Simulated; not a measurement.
# Cs2Au2Cl6, r2SCAN: a self-consistent calculation at fixed positions

Program: an electronic-structure code (development build), plane waves with its own PAW datasets. The cell is strained, with displaced atoms. It was generated, and needn't be a real material.

## Input

Lengths are in Å, energies in eV and positions fractional. Keys for the starting density, mixing and convergence are left out.

```yaml
crystal:
  lattice:
    - [0.062151, 4.97324, 5.090393]
    - [5.017443, 0.061645, 5.090899]
    - [5.07448, 5.030783, 0.004608]
  atoms:
    - { symbol: Cs, position: [0.223178, 0.265226, 0.2307] }
    - { symbol: Cs, position: [0.746635, 0.724859, 0.788898] }
    - { symbol: Au, position: [0.999255, 0.985196, 0.982933] }
    - { symbol: Au, position: [0.463024, 0.504502, 0.523577] }
    - { symbol: Cl, position: [0.778016, 0.237209, 0.228326] }
    - { symbol: Cl, position: [0.244336, 0.781108, 0.752399] }
    - { symbol: Cl, position: [0.247565, 0.730144, 0.25866] }
    - { symbol: Cl, position: [0.780967, 0.245846, 0.732746] }
    - { symbol: Cl, position: [0.241879, 0.212494, 0.787953] }
    - { symbol: Cl, position: [0.744606, 0.737016, 0.251604] }
kpoints:
  mp_grid: { grid: [3, 3, 3], shift: [0.5, 0.0, 0.5] }
magnetization:
  spin_polarized: false
scf:
  occupations: { method: fermi_dirac, width: 0.0203 }
  lower_state_search: "off"
hamiltonian:
  pseudopotentials: { kind: paw }
  xc: r2scan
basis:
  ecutwfc: 500
```

## Result

- Free energy: -44210.7782 eV per cell, -4421.0778 eV per atom (its zero depends on the PAW datasets)
- Energy extrapolated to zero smearing: -44210.7746 eV per cell
- Valence electrons: 98
- k-points at the start of the run: 14
- Spin: not polarised

Electrons near each atom are the smooth valence density's integral over a sphere (radii in Å: Cs 1.40, Au 1.40, Cl 1.28). The spheres may overlap, only waves up to 11 Å⁻¹ are summed, and the values aren't ionic charges.

| Atom | Electrons |
|---|---|
| Cs 1 | 6.70 |
| Cs 2 | 6.70 |
| Au 3 | 18.04 |
| Au 4 | 17.71 |
| Cl 5 | 6.24 |
| Cl 6 | 6.42 |
| Cl 7 | 6.27 |
| Cl 8 | 6.29 |
| Cl 9 | 6.28 |
| Cl 10 | 6.24 |

Long-wave Fourier components of the smooth valence density, as the integral over the cell of the density times exp(-iG·r), in electrons:

| h k l | d, Å | Re | Im |
|---|---|---|---|
| 1 1 1 | 5.851 | -0.26 | 2.15 |
| 0 0 1 | 5.844 | 3.63 | 3.81 |
| 0 1 0 | 5.755 | 0.18 | 1.90 |
| 1 0 0 | 5.754 | 3.87 | -3.73 |
| 1 1 0 | 5.088 | 30.4 | -0.52 |
| 0 1 1 | 5.014 | 30.3 | 2.17 |
| 1 0 1 | 4.970 | 30.7 | 2.37 |
| 1 2 1 | 3.573 | 25.7 | 4.81 |
| 1 1 2 | 3.573 | 24.9 | 2.18 |
| 1 0 -1 | 3.570 | 24.8 | 3.54 |
| 2 1 1 | 3.557 | 24.8 | 6.24 |
| 0 1 -1 | 3.554 | 25.8 | -1.68 |
| 1 -1 0 | 3.488 | 25.0 | 3.24 |
| 2 2 1 | 3.066 | 2.44 | 0.25 |

This state isn't known to be the ground state.
